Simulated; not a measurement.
# Sb4Ag2Ce2, a composed functional: a self-consistent calculation at fixed positions

Program: an electronic-structure code (development build), plane waves with its own PAW datasets. The cell is disordered. It was generated, and needn't be a real material.

## Input

Lengths are in Å, energies in eV and positions fractional. Keys for the starting density, mixing and convergence are left out.

```yaml
crystal:
  lattice:
    - [6.60369, -0.059171, 0.242531]
    - [-0.439196, 6.397518, -0.413715]
    - [0.375602, 0.317324, 4.854654]
  atoms:
    - { symbol: Sb, position: [0.919941, 0.902269, 0.539314] }
    - { symbol: Sb, position: [0.652369, 0.147752, 0.791461] }
    - { symbol: Ag, position: [0.068084, 0.576141, 0.248726] }
    - { symbol: Ag, position: [0.982397, 0.161417, 0.090131] }
    - { symbol: Sb, position: [0.283749, 0.934949, 0.751164] }
    - { symbol: Sb, position: [0.834502, 0.536989, 0.81718] }
    - { symbol: Ce, position: [0.536423, 0.788389, 0.210242] }
    - { symbol: Ce, position: [0.316369, 0.431752, 0.710042] }
kpoints:
  mp_grid: { grid: [3, 3, 4], shift: [0.0, 0.5, 0.0] }
magnetization:
  spin_polarized: false
scf:
  occupations: { method: gaussian, width: 0.0241 }
  lower_state_search: "off"
hamiltonian:
  pseudopotentials: { kind: paw }
  xc:
    exchange: { pbe: { weight: 1.0, kappa: 0.479, mu: 0.1237 } }
    correlation: pbesol
basis:
  ecutwfc: 420
```

## Result

- Free energy: -53616.6323 eV per cell, -6702.0790 eV per atom (its zero depends on the PAW datasets)
- Energy extrapolated to zero smearing: -53616.6294 eV per cell
- Valence electrons: 122
- k-points at the start of the run: 19
- Spin: not polarised

Electrons near each atom are the smooth valence density's integral over a sphere (radii in Å: Sb 1.40, Ag 1.40, Ce 1.40). The spheres may overlap, only waves up to 11 Å⁻¹ are summed, and the values aren't ionic charges.

| Atom | Electrons |
|---|---|
| Sb 1 | 13.38 |
| Sb 2 | 13.42 |
| Ag 3 | 18.19 |
| Ag 4 | 18.15 |
| Sb 5 | 13.34 |
| Sb 6 | 13.31 |
| Ce 7 | 9.40 |
| Ce 8 | 9.38 |

Long-wave Fourier components of the smooth valence density, as its integral over the cell times exp(-iG·r), in electrons:

| h k l | d, Å | Re | Im |
|---|---|---|---|
| 1 0 0 | 6.545 | 27.6 | 3.67 |
| 0 1 0 | 6.405 | 5.27 | 3.83 |
| 0 0 1 | 4.848 | 10.2 | 12.5 |
| 1 -1 0 | 4.772 | -13.8 | 4.86 |
| 1 1 0 | 4.406 | -0.58 | 2.48 |
| 1 0 1 | 4.125 | -2.58 | -14.8 |
| 0 1 1 | 3.874 | 6.33 | -5.04 |
| 0 1 -1 | 3.857 | -11.6 | -25.5 |
| 1 0 -1 | 3.701 | 8.79 | 22.4 |
| 1 -1 1 | 3.544 | 15.5 | 7.58 |
| 1 1 1 | 3.397 | 0.22 | -14.7 |
| 1 -1 -1 | 3.274 | -32.5 | 8.77 |
| 2 0 0 | 3.273 | 11.4 | 5.66 |
| 0 2 0 | 3.203 | 15.8 | -14.0 |

This state isn't known to be the ground state.
